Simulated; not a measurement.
# As4Er2Ni8, PBE: a self-consistent calculation at fixed positions

Program: an electronic-structure code (development build), plane waves with its own PAW datasets. The cell is disordered. It was generated, and needn't be a real material.

## Input

Lengths are in Å, energies in eV and positions fractional. Keys for the starting density, mixing and convergence are left out.

```yaml
crystal:
  lattice:
    - [6.563436, -0.463589, -0.11824]
    - [0.307551, 5.326212, -0.597916]
    - [0.869875, 0.325127, 6.010119]
  atoms:
    - { symbol: As, position: [0.665512, 0.439078, 0.23426] }
    - { symbol: As, position: [0.068974, 0.564522, 0.686363] }
    - { symbol: As, position: [0.58444, 0.273282, 0.619646] }
    - { symbol: As, position: [0.476513, 0.548203, 0.954417] }
    - { symbol: Er, position: [0.038389, 0.119148, 0.351559] }
    - { symbol: Er, position: [0.592157, 0.940558, 0.268325] }
    - { symbol: Ni, position: [0.619995, 0.923245, 0.821314] }
    - { symbol: Ni, position: [0.080232, 0.544379, 0.0727] }
    - { symbol: Ni, position: [0.343437, 0.459589, 0.42954] }
    - { symbol: Ni, position: [0.257403, 0.25062, 0.814938] }
    - { symbol: Ni, position: [0.808104, 0.354571, 0.879847] }
    - { symbol: Ni, position: [0.327855, 0.853293, 0.64007] }
    - { symbol: Ni, position: [0.767843, 0.639615, 0.546079] }
    - { symbol: Ni, position: [0.979556, 0.973955, 0.78935] }
kpoints:
  mp_grid: { grid: [3, 4, 3], shift: [0.5, 0.0, 0.5] }
magnetization:
  spin_polarized: false
scf:
  occupations: { method: fermi_dirac }
  lower_state_search: "off"
hamiltonian:
  pseudopotentials: { kind: paw }
  xc: pbe
basis:
  ecutwfc: 420
```

## Result

- Free energy: -90314.2929 eV per cell, -6451.0209 eV per atom (its zero depends on the PAW datasets)
- Energy extrapolated to zero smearing: -90313.6280 eV per cell
- Valence electrons: 248
- k-points at the start of the run: 19
- Spin: not polarised

Electrons near each atom are the smooth valence density's integral over a sphere (radii in Å: As 1.40, Er 1.40, Ni 1.38). The spheres may overlap, only waves up to 11 Å⁻¹ are summed, and the values aren't ionic charges.

| Atom | Electrons |
|---|---|
| As 1 | 14.73 |
| As 2 | 14.70 |
| As 3 | 14.68 |
| As 4 | 14.44 |
| Er 5 | 19.99 |
| Er 6 | 20.28 |
| Ni 7 | 17.98 |
| Ni 8 | 17.57 |
| Ni 9 | 17.98 |
| Ni 10 | 18.04 |
| Ni 11 | 18.20 |
| Ni 12 | 17.87 |
| Ni 13 | 18.04 |
| Ni 14 | 17.82 |

Long-wave Fourier components of the smooth valence density, as its integral over the cell times exp(-iG·r), in electrons:

| h k l | d, Å | Re | Im |
|---|---|---|---|
| 1 0 0 | 6.532 | -7.99 | 9.29 |
| 0 0 1 | 6.030 | -11.3 | 38.1 |
| 0 1 0 | 5.362 | -18.4 | -7.67 |
| 1 0 1 | 4.724 | 16.6 | 14.1 |
| 1 0 -1 | 4.186 | 0.96 | -0.46 |
| 1 -1 0 | 4.154 | 4.05 | 14.3 |
| 1 1 0 | 4.135 | -6.58 | -2.68 |
| 0 1 -1 | 4.106 | -5.40 | -15.6 |
| 0 1 1 | 3.915 | -12.9 | 1.30 |
| 1 -1 1 | 3.619 | -0.59 | 6.32 |
| 1 1 1 | 3.475 | -6.81 | -0.06 |
| 1 1 -1 | 3.349 | 0.63 | 5.26 |
| 2 0 0 | 3.266 | 6.91 | -28.5 |
| 1 -1 -1 | 3.252 | -30.9 | 18.9 |

This state isn't known to be the ground state.
